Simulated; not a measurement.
# Ca2H2Cl2, a composed functional: a self-consistent calculation at fixed positions

Program: an electronic-structure code (development build), plane waves with its own PAW datasets. The cell matches entry 9009165 of the Crystallography Open Database, at 0.986 times its volume per atom.

## Input

Lengths are in Å, energies in eV and positions fractional. Keys for the starting density, mixing and convergence are left out.

```yaml
crystal:
  lattice:
    - [3.832953, 0.0, 0.0]
    - [0.0, 3.832953, 0.0]
    - [0.0, 0.0, 6.828847]
  atoms:
    - { symbol: Ca, position: [0.0, 0.5, 0.146] }
    - { symbol: Ca, position: [0.5, 0.0, 0.854] }
    - { symbol: H, position: [0.0, 0.0, 0.0] }
    - { symbol: H, position: [0.5, 0.5, 0.0] }
    - { symbol: Cl, position: [0.0, 0.5, 0.695] }
    - { symbol: Cl, position: [0.5, 0.0, 0.305] }
kpoints:
  mp_grid: { grid: [3, 3, 2], shift: [0, 0, 0] }
magnetization:
  spin_polarized: false
scf:
  occupations: { method: fermi_dirac }
hamiltonian:
  pseudopotentials: { kind: paw }
  xc: { exchange: pbesol, correlation: pbesol, exx: { coeff: 0.203 } }
basis:
  ecutwfc: 420
```

## Result

The hybrid ran on the mesh above. Its free energy and density were then corrected to a 5×5×3 mesh, by adding the change that a PBEsol run showed between the two meshes.

- Free energy: -5772.2734 eV per cell, -962.0456 eV per atom (its zero depends on the PAW datasets)
- Valence electrons: 36
- k-points at the start of the run: 6
- Spin: not polarised

Electrons near each atom are the smooth valence density's integral over a sphere (radii in Å: Ca 1.40, H 0.66, Cl 1.28). The spheres may overlap, only waves up to 11 Å⁻¹ are summed, and the values aren't ionic charges.

| Atom | Electrons |
|---|---|
| Ca 1 | 8.51 |
| Ca 2 | 8.51 |
| H 3 | 0.72 |
| H 4 | 0.72 |
| Cl 5 | 6.25 |
| Cl 6 | 6.25 |

Long-wave Fourier components of the smooth valence density, as its integral over the cell times exp(-iG·r), in electrons:

| h k l | d, Å | Re | Im |
|---|---|---|---|
| 0 0 1 | 6.829 | 8.28 | 0.00 |
| 0 0 2 | 3.414 | -7.76 | 0.00 |
| 0 1 1 | 3.342 | 0.00 | 1.96 |
| 0 1 -1 | 3.342 | 0.00 | -1.96 |
| 1 0 1 | 3.342 | 0.00 | -1.96 |
| 1 0 -1 | 3.342 | 0.00 | 1.96 |
| 1 1 0 | 2.710 | -14.7 | 0.00 |
| 1 -1 0 | 2.710 | -14.7 | 0.00 |
| 0 1 2 | 2.550 | 0.00 | 12.8 |
| 0 1 -2 | 2.550 | 0.00 | -12.8 |
| 1 0 2 | 2.550 | 0.00 | -12.8 |
| 1 0 -2 | 2.550 | 0.00 | 12.8 |
| 1 1 1 | 2.519 | -2.67 | 0.00 |
| 1 1 -1 | 2.519 | -2.67 | 0.00 |

This state isn't known to be the ground state.
